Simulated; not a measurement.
# Li4Al4Br8, a composed functional: a self-consistent calculation at fixed positions

Program: an electronic-structure code (development build), plane waves with its own PAW datasets. The cell is a known structure type with other elements put in, at an estimated volume. It was generated, and needn't be a real material.

## Input

Lengths are in Å, energies in eV and positions fractional. Keys for the starting density, mixing and convergence are left out.

```yaml
crystal:
  lattice:
    - [6.652273, 0.0, 0.0]
    - [0.0, 6.652273, 0.0]
    - [0.0, 0.0, 8.124312]
  atoms:
    - { symbol: Li, position: [0.8161, 0.8161, 0.0] }
    - { symbol: Li, position: [0.6839, 0.3161, 0.25] }
    - { symbol: Li, position: [0.1839, 0.1839, 0.5] }
    - { symbol: Li, position: [0.3161, 0.6839, 0.75] }
    - { symbol: Al, position: [0.1748, 0.1748, 0.0] }
    - { symbol: Al, position: [0.3252, 0.6748, 0.25] }
    - { symbol: Al, position: [0.8252, 0.8252, 0.5] }
    - { symbol: Al, position: [0.6748, 0.3252, 0.75] }
    - { symbol: Br, position: [0.3403, 0.287, 0.7762] }
    - { symbol: Br, position: [0.213, 0.8403, 0.0262] }
    - { symbol: Br, position: [0.6597, 0.713, 0.2762] }
    - { symbol: Br, position: [0.787, 0.1597, 0.5262] }
    - { symbol: Br, position: [0.8403, 0.213, 0.9738] }
    - { symbol: Br, position: [0.713, 0.6597, 0.7238] }
    - { symbol: Br, position: [0.1597, 0.787, 0.4738] }
    - { symbol: Br, position: [0.287, 0.3403, 0.2238] }
kpoints:
  mp_grid: { grid: [3, 3, 3], shift: [0.0, 0.0, 0.5] }
magnetization:
  spin_polarized: false
scf:
  occupations: { method: fermi_dirac, width: 0.0222 }
  lower_state_search: "off"
hamiltonian:
  pseudopotentials: { kind: paw }
  xc:
    exchange: { pbe: { weight: 1.0, kappa: 0.965, mu: 0.1161 } }
    correlation: lyp
basis:
  ecutwfc: 420
```

## Result

- Free energy: -24703.6847 eV per cell, -1543.9803 eV per atom (its zero depends on the PAW datasets)
- Energy extrapolated to zero smearing: -24703.6793 eV per cell
- Valence electrons: 80
- k-points at the start of the run: 6
- Spin: not polarised

Electrons near each atom are the smooth valence density's integral over a sphere (radii in Å: Li 1.40, Al 1.40, Br 1.40). The spheres may overlap, only waves up to 11 Å⁻¹ are summed, and the values aren't ionic charges.

| Atom | Electrons |
|---|---|
| Li 1 | 2.62 |
| Li 2 | 2.62 |
| Li 3 | 2.62 |
| Li 4 | 2.62 |
| Al 5 | 2.90 |
| Al 6 | 2.90 |
| Al 7 | 2.90 |
| Al 8 | 2.90 |
| Br 9 | 6.35 |
| Br 10 | 6.35 |
| Br 11 | 6.35 |
| Br 12 | 6.35 |
| Br 13 | 6.35 |
| Br 14 | 6.35 |
| Br 15 | 6.35 |
| Br 16 | 6.35 |

Long-wave Fourier components of the smooth valence density, as its integral over the cell times exp(-iG·r), in electrons:

| h k l | d, Å | Re | Im |
|---|---|---|---|
| 0 1 1 | 5.147 | 3.11 | -3.11 |
| 0 1 -1 | 5.147 | -3.11 | -3.11 |
| 1 0 1 | 5.147 | -3.11 | -3.11 |
| 1 0 -1 | 5.147 | 3.11 | -3.11 |
| 1 1 0 | 4.704 | 7.75 | 0.00 |
| 1 -1 0 | 4.704 | 7.75 | 0.00 |
| 1 1 1 | 4.071 | 0.00 | -2.48 |
| 1 1 -1 | 4.071 | 0.00 | -2.48 |
| 1 -1 1 | 4.071 | 2.48 | 0.00 |
| 1 -1 -1 | 4.071 | -2.48 | 0.00 |
| 0 1 2 | 3.467 | 14.9 | 0.00 |
| 0 1 -2 | 3.467 | 14.9 | 0.00 |
| 1 0 2 | 3.467 | 14.9 | 0.00 |
| 1 0 -2 | 3.467 | 14.9 | 0.00 |

This state isn't known to be the ground state.
